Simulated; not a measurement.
# O6Ti2La2, a composed functional: a self-consistent calculation at fixed positions

Program: an electronic-structure code (development build), plane waves with its own PAW datasets. The cell is a slab in vacuum. It was generated, and needn't be a real material.

## Input

Lengths are in Å, energies in eV and positions fractional. Keys for the starting density, mixing and convergence are left out.

```yaml
crystal:
  lattice:
    - [3.943488, 0.0, 0.0]
    - [-0.045071, 3.970072, 0.0]
    - [0.0, 0.0, 20.294727]
  atoms:
    - { symbol: O, position: [0.527322, 0.017059, 0.148234] }
    - { symbol: O, position: [0.562765, 0.038107, 0.339973] }
    - { symbol: O, position: [0.505455, 0.515201, 0.04716] }
    - { symbol: O, position: [0.563228, 0.523889, 0.234842] }
    - { symbol: O, position: [0.025272, 0.515788, 0.140807] }
    - { symbol: O, position: [0.068328, 0.524732, 0.340189] }
    - { symbol: Ti, position: [0.528098, 0.526615, 0.141116], spin: 1.0 }
    - { symbol: Ti, position: [0.560868, 0.522286, 0.337399], spin: 1.0 }
    - { symbol: La, position: [0.989095, 0.992579, 0.053616] }
    - { symbol: La, position: [0.019343, 0.045666, 0.24496] }
kpoints:
  mp_grid: { grid: [5, 5, 1], shift: [0.5, 0.5, 0.0] }
magnetization:
  spin_polarized: true
scf:
  occupations: { method: fermi_dirac }
hamiltonian:
  pseudopotentials: { kind: paw }
  xc: { exchange: r2scan, correlation: pbe }
basis:
  ecutwfc: 500
```

## Result

- Free energy: -20964.2685 eV per cell, -2096.4268 eV per atom (its zero depends on the PAW datasets)
- Energy extrapolated to zero smearing: -20964.2043 eV per cell
- Valence electrons: 82
- k-points at the start of the run: 13
- Spin: collinear
- Total spin moment of the cell: about 0.1 μB

Electrons near each atom are the smooth valence density's integral over a sphere (radii in Å: O 0.95, Ti 1.40, La 1.40). The spheres may overlap, only waves up to 11 Å⁻¹ are summed, and the values aren't ionic charges. The spin moments are the program's own, from other spheres that don't overlap.

| Atom | Electrons | Spin moment, μB |
|---|---|---|
| O 1 | 5.79 | 0.00 |
| O 2 | 5.73 | -0.04 |
| O 3 | 5.69 | 0.01 |
| O 4 | 5.78 | 0.00 |
| O 5 | 5.80 | 0.00 |
| O 6 | 5.73 | -0.04 |
| Ti 7 | 12.19 | -0.07 |
| Ti 8 | 11.51 | 0.45 |
| La 9 | 8.12 | -0.12 |
| La 10 | 8.06 | 0.02 |

Long-wave Fourier components of the smooth valence density, as its integral over the cell times exp(-iG·r), in electrons:

| h k l | d, Å | Re | Im |
|---|---|---|---|
| 0 0 1 | 20.295 | 18.9 | -60.6 |
| 0 0 2 | 10.147 | -18.4 | -12.9 |
| 0 0 3 | 6.765 | 7.86 | -9.56 |
| 0 0 4 | 5.074 | -15.5 | -16.8 |
| 0 0 5 | 4.059 | -7.83 | 15.0 |
| 0 1 0 | 3.970 | -16.1 | 2.05 |
| 1 0 0 | 3.943 | -15.0 | 6.49 |
| 0 1 1 | 3.896 | -0.09 | 14.1 |
| 0 1 -1 | 3.896 | -2.25 | -11.5 |
| 1 0 1 | 3.871 | 4.20 | 12.3 |
| 1 0 -1 | 3.871 | -6.37 | -11.9 |
| 0 1 2 | 3.697 | 5.90 | 1.80 |
| 0 1 -2 | 3.697 | 3.50 | -0.15 |
| 1 0 2 | 3.675 | 4.43 | -1.45 |

This state isn't known to be the ground state.
